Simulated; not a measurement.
# P5Sc5, LDA: a self-consistent calculation at fixed positions

Program: an electronic-structure code (development build), plane waves with its own PAW datasets. The cell is a slab in vacuum. It was generated, and needn't be a real material.

## Input

Lengths are in Å, energies in eV and positions fractional. Keys for the starting density, mixing and convergence are left out.

```yaml
crystal:
  lattice:
    - [8.528226, 0.0, 0.0]
    - [0.923038, 3.669335, 0.0]
    - [0.0, 0.0, 24.0747932]
  atoms:
    - { symbol: P, position: [0.79075, 0.231016, 0.41428597] }
    - { symbol: P, position: [0.140221, 0.520145, 0.46905394] }
    - { symbol: P, position: [0.531066, 0.872313, 0.51865826] }
    - { symbol: P, position: [0.880514, 0.220793, 0.56654842] }
    - { symbol: P, position: [0.238255, 0.491975, 0.61365178] }
    - { symbol: Sc, position: [0.075283, 0.085358, 0.38634823] }
    - { symbol: Sc, position: [0.475795, 0.38303, 0.44564727] }
    - { symbol: Sc, position: [0.830926, 0.656252, 0.4894308] }
    - { symbol: Sc, position: [0.199481, 0.027834, 0.54449902] }
    - { symbol: Sc, position: [0.56696, 0.321984, 0.59061155] }
kpoints:
  mp_grid: { grid: [2, 5, 1], shift: [0.5, 0.0, 0.0] }
magnetization:
  spin_polarized: false
scf:
  occupations: { method: fermi_dirac }
hamiltonian:
  pseudopotentials: { kind: paw }
  xc: lda
basis:
  ecutwfc: 420
efield:
  axis: 3
  dipole_correction: true
```

## Result

- Free energy: -14080.2652 eV per cell, -1408.0265 eV per atom (its zero depends on the PAW datasets)
- Energy extrapolated to zero smearing: -14080.1494 eV per cell
- Valence electrons: 80
- k-points at the start of the run: 5
- Spin: not polarised

Electrons near each atom are the smooth valence density's integral over a sphere (radii in Å: P 1.39, Sc 1.40). The spheres may overlap, only waves up to 11 Å⁻¹ are summed, and the values aren't ionic charges.

| Atom | Electrons |
|---|---|
| P 1 | 4.51 |
| P 2 | 4.51 |
| P 3 | 4.69 |
| P 4 | 4.37 |
| P 5 | 4.28 |
| Sc 6 | 9.46 |
| Sc 7 | 9.46 |
| Sc 8 | 9.76 |
| Sc 9 | 9.69 |
| Sc 10 | 9.51 |

Long-wave Fourier components of the smooth valence density, as the integral over the cell of the density times exp(-iG·r), in electrons:

| h k l | d, Å | Re | Im |
|---|---|---|---|
| 0 0 1 | 24.075 | -71.2 | -0.25 |
| 0 0 2 | 12.037 | 48.5 | -0.06 |
| 1 0 0 | 8.271 | 1.21 | -2.35 |
| 0 0 3 | 8.025 | -21.6 | 0.98 |
| 1 0 1 | 7.822 | 0.55 | -5.53 |
| 1 0 -1 | 7.822 | -1.23 | 7.86 |
| 1 0 2 | 6.817 | -3.12 | 11.1 |
| 1 0 -2 | 6.817 | 0.14 | -8.03 |
| 0 0 4 | 6.019 | 0.17 | -2.02 |
| 1 0 3 | 5.759 | 4.90 | -11.0 |
| 1 0 -3 | 5.759 | 0.24 | 3.00 |
| 1 0 4 | 4.867 | -4.77 | 4.89 |
| 1 0 -4 | 4.867 | 1.86 | 4.62 |
| 0 0 5 | 4.815 | 10.6 | 2.38 |

This state isn't known to be the ground state.
